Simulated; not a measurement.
# SH2, PBE: a self-consistent calculation at fixed positions

Program: an electronic-structure code (development build), plane waves with its own PAW datasets. The system is an isolated atom, molecule or cluster in a periodic box.

## Input

Lengths are in Å, energies in eV and positions fractional. Keys for the starting density, mixing and convergence are left out.

```yaml
crystal:
  lattice:
    - [9.030987, 0.0, 0.0]
    - [0.0, 9.69041, 0.0]
    - [0.0, 0.0, 8.89969]
  atoms:
    - { symbol: S, position: [0.555435968, 0.443118791, 0.548877284] }
    - { symbol: H, position: [0.537090411, 0.585688084, 0.545320223] }
    - { symbol: H, position: [0.444564032, 0.414311916, 0.451122716] }
kpoints:
  mp_grid: { grid: [1, 1, 1], shift: [0.0, 0.0, 0.0] }
magnetization:
  spin_polarized: false
scf:
  occupations: { method: fermi_dirac }
  lower_state_search: "off"
hamiltonian:
  pseudopotentials: { kind: paw }
  xc: pbe
basis:
  ecutwfc: 420
```

## Result

- Free energy: -934.0616 eV per cell, -311.3539 eV per atom (its zero depends on the PAW datasets)
- Energy extrapolated to zero smearing: -934.0616 eV per cell
- Valence electrons: 8
- k-points at the start of the run: 1
- Spin: not polarised

Electrons near each atom are the smooth valence density's integral over a sphere (radii in Å: S 1.32, H 0.66). The spheres may overlap, only waves up to 11 Å⁻¹ are summed, and the values aren't ionic charges.

| Atom | Electrons |
|---|---|
| S 1 | 5.56 |
| H 2 | 0.71 |
| H 3 | 0.74 |

Long-wave Fourier components of the smooth valence density, as its integral over the cell times exp(-iG·r), in electrons:

| h k l | d, Å | Re | Im |
|---|---|---|---|
| 0 1 0 | 9.690 | -6.86 | -2.00 |
| 1 0 0 | 9.031 | -6.91 | 1.82 |
| 0 0 1 | 8.900 | -6.95 | 1.67 |
| 1 1 0 | 6.607 | 6.33 | 0.11 |
| 1 -1 0 | 6.607 | 5.53 | -3.26 |
| 0 1 1 | 6.555 | 6.30 | 0.27 |
| 0 1 -1 | 6.555 | 5.63 | 3.15 |
| 1 0 1 | 6.339 | 5.44 | -3.03 |
| 1 0 -1 | 6.339 | 6.56 | -0.13 |
| 1 1 1 | 5.305 | -5.29 | 1.35 |
| 1 1 -1 | 5.305 | -5.70 | -1.49 |
| 1 -1 1 | 5.305 | -4.07 | 3.89 |
| 1 -1 -1 | 5.305 | -5.58 | 1.72 |
| 0 2 0 | 4.845 | 4.18 | 2.95 |

This state isn't known to be the ground state.
